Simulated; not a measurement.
# NdBaOs2O5, LDA: a self-consistent calculation at fixed positions

Program: an electronic-structure code (development build), plane waves with its own PAW datasets. The cell is a slab in vacuum. It was generated, and needn't be a real material.

## Input

Lengths are in Å, energies in eV and positions fractional. Keys for the starting density, mixing and convergence are left out.

```yaml
crystal:
  lattice:
    - [7.742621, 0.0, 0.0]
    - [-0.03134, -3.988941, 0.0]
    - [0.0, 0.0, 19.11213685]
  atoms:
    - { symbol: Nd, position: [0.497185, 0.977864, 0.55441655] }
    - { symbol: Ba, position: [0.00534, 0.971261, 0.54424453] }
    - { symbol: Os, position: [0.253896, 0.542635, 0.4515925] }
    - { symbol: Os, position: [0.740474, 0.488642, 0.45340051] }
    - { symbol: O, position: [0.025062, 0.551665, 0.44474357] }
    - { symbol: O, position: [0.279258, 0.016693, 0.45896107] }
    - { symbol: O, position: [0.694429, 0.972285, 0.44819244] }
    - { symbol: O, position: [0.286513, 0.446879, 0.54783159] }
    - { symbol: O, position: [0.660386, 0.514097, 0.55525643] }
kpoints:
  mp_grid: { grid: [3, 5, 1], shift: [0.5, 0.5, 0.0] }
magnetization:
  spin_polarized: false
scf:
  occupations: { method: methfessel_paxton, width: 0.0398 }
  lower_state_search: "off"
hamiltonian:
  pseudopotentials: { kind: paw }
  xc: lda
efield:
  axis: 3
  dipole_correction: true
  amplitude: 0.113
basis:
  ecutwfc: 420
```

## Result

- Free energy: -37930.4922 eV per cell, -4214.4991 eV per atom (its zero depends on the PAW datasets)
- Energy extrapolated to zero smearing: -37930.4900 eV per cell
- Valence electrons: 86
- k-points at the start of the run: 8
- Spin: not polarised

Electrons near each atom are the smooth valence density's integral over a sphere (radii in Å: Nd 1.40, Ba 1.40, Os 1.40, O 0.95). The spheres may overlap, only waves up to 11 Å⁻¹ are summed, and the values aren't ionic charges.

| Atom | Electrons |
|---|---|
| Nd 1 | 11.59 |
| Ba 2 | 7.41 |
| Os 3 | 15.56 |
| Os 4 | 14.81 |
| O 5 | 5.73 |
| O 6 | 5.69 |
| O 7 | 5.60 |
| O 8 | 5.65 |
| O 9 | 5.60 |

Long-wave Fourier components of the smooth valence density, as its integral over the cell times exp(-iG·r), in electrons:

| h k l | d, Å | Re | Im |
|---|---|---|---|
| 0 0 1 | 19.112 | -80.6 | -3.83 |
| 0 0 2 | 9.556 | 65.8 | 7.43 |
| 1 0 0 | 7.742 | -7.03 | -2.36 |
| 1 0 1 | 7.176 | 6.44 | -1.52 |
| 1 0 -1 | 7.176 | 6.52 | 6.23 |
| 0 0 3 | 6.371 | -45.0 | -10.4 |
| 1 0 2 | 6.016 | -4.95 | 4.72 |
| 1 0 -2 | 6.016 | -5.01 | -9.35 |
| 1 0 3 | 4.919 | 2.91 | -6.72 |
| 1 0 -3 | 4.919 | 2.84 | 11.2 |
| 0 0 4 | 4.778 | 22.2 | 12.3 |
| 1 0 4 | 4.066 | -0.75 | 7.31 |
| 1 0 -4 | 4.066 | -0.48 | -11.4 |
| 0 1 0 | 3.989 | -13.2 | 5.01 |

This state isn't known to be the ground state.
